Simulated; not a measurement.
# Ir5Th, PBE +U with spin-orbit coupling: a self-consistent calculation at fixed positions

Program: an electronic-structure code (development build), plane waves with its own PAW datasets. The cell matches entry 1522075 of the Crystallography Open Database, at 0.995 times its volume per atom.

## Input

Lengths are in Å, energies in eV and positions fractional. Keys for the starting density, mixing and convergence are left out.

```yaml
crystal:
  lattice:
    - [5.323738, 0.0, 0.0]
    - [-2.661869, 4.610495, 0.0]
    - [0.0, 0.0, 4.261387]
  atoms:
    - { symbol: Ir, position: [0.5, 0.0, 0.5], spin: 1, spin_axis: [0.0, 0.0, 1.0] }
    - { symbol: Ir, position: [0.5, 0.5, 0.5], spin: 1, spin_axis: [0.0, 0.0, 1.0] }
    - { symbol: Ir, position: [0.0, 0.5, 0.5], spin: 1, spin_axis: [0.0, 0.0, 1.0] }
    - { symbol: Ir, position: [0.3333, 0.6667, 0.0], spin: 1, spin_axis: [0.0, 0.0, 1.0] }
    - { symbol: Ir, position: [0.6666, 0.3333, 0.0], spin: 1, spin_axis: [0.0, 0.0, 1.0] }
    - { symbol: Th, position: [0.0, 0.0, 0.0] }
kpoints:
  mp_grid: { grid: [4, 4, 4], shift: [0.0, 0.0, 0.5] }
magnetization:
  noncollinear: true
  spin_orbit: true
scf:
  occupations: { method: fermi_dirac }
hamiltonian:
  pseudopotentials: { kind: paw_fr }
  xc: pbe
  hubbard:
    sites: [{ species: Ir, l: d, u_eff: 2.76 }]
    projectors: all-electron-ortho-atomic
basis:
  ecutwfc: 420
```

## Result

- Free energy: -73134.2719 eV per cell, -12189.0453 eV per atom (its zero depends on the PAW datasets)
- Energy extrapolated to zero smearing: -73134.1670 eV per cell
- Valence electrons: 97
- k-points at the start of the run: 20
- Spin: spinor wavefunctions, with every site's spin moment under 0.01 μB

Electrons near each atom are the smooth valence density's integral over a sphere (radii in Å: Ir 1.40, Th 1.40). The spheres may overlap, only waves up to 11 Å⁻¹ are summed, and the values aren't ionic charges.

| Atom | Electrons |
|---|---|
| Ir 1 | 16.27 |
| Ir 2 | 16.26 |
| Ir 3 | 16.26 |
| Ir 4 | 16.28 |
| Ir 5 | 16.28 |
| Th 6 | 8.50 |

Eigenvalues of the Hubbard occupation matrices (spin and orbital together):

- Ir 1 5d: 0.70 0.70 0.72 0.72 0.77 0.77 0.86 0.86 0.90 0.90
- Ir 2 5d: 0.70 0.70 0.72 0.72 0.77 0.77 0.86 0.86 0.90 0.90
- Ir 3 5d: 0.70 0.70 0.72 0.72 0.77 0.77 0.86 0.86 0.90 0.90
- Ir 4 5d: 0.69 0.69 0.72 0.72 0.80 0.80 0.86 0.86 0.90 0.90
- Ir 5 5d: 0.69 0.69 0.72 0.72 0.80 0.80 0.86 0.86 0.90 0.90

Long-wave Fourier components of the smooth valence density, as its integral over the cell times exp(-iG·r), in electrons:

| h k l | d, Å | Re | Im |
|---|---|---|---|
| 0 1 0 | 4.611 | -19.7 | 0.00 |
| 1 0 0 | 4.611 | -19.7 | 0.00 |
| 1 -1 0 | 4.611 | -19.7 | 0.00 |
| 0 0 1 | 4.261 | -6.19 | 0.00 |
| 0 1 1 | 3.129 | 4.10 | 0.00 |
| 0 1 -1 | 3.129 | 4.10 | 0.00 |
| 1 0 1 | 3.129 | 4.10 | 0.00 |
| 1 0 -1 | 3.129 | 4.10 | 0.00 |
| 1 -1 1 | 3.129 | 4.10 | 0.00 |
| 1 -1 -1 | 3.129 | 4.10 | 0.00 |
| 1 1 0 | 2.662 | 11.4 | 0.01 |
| 1 -2 0 | 2.662 | 11.4 | 0.01 |
| 2 -1 0 | 2.662 | 11.4 | 0.01 |
| 0 2 0 | 2.305 | 16.1 | 0.00 |

This state isn't known to be the ground state.
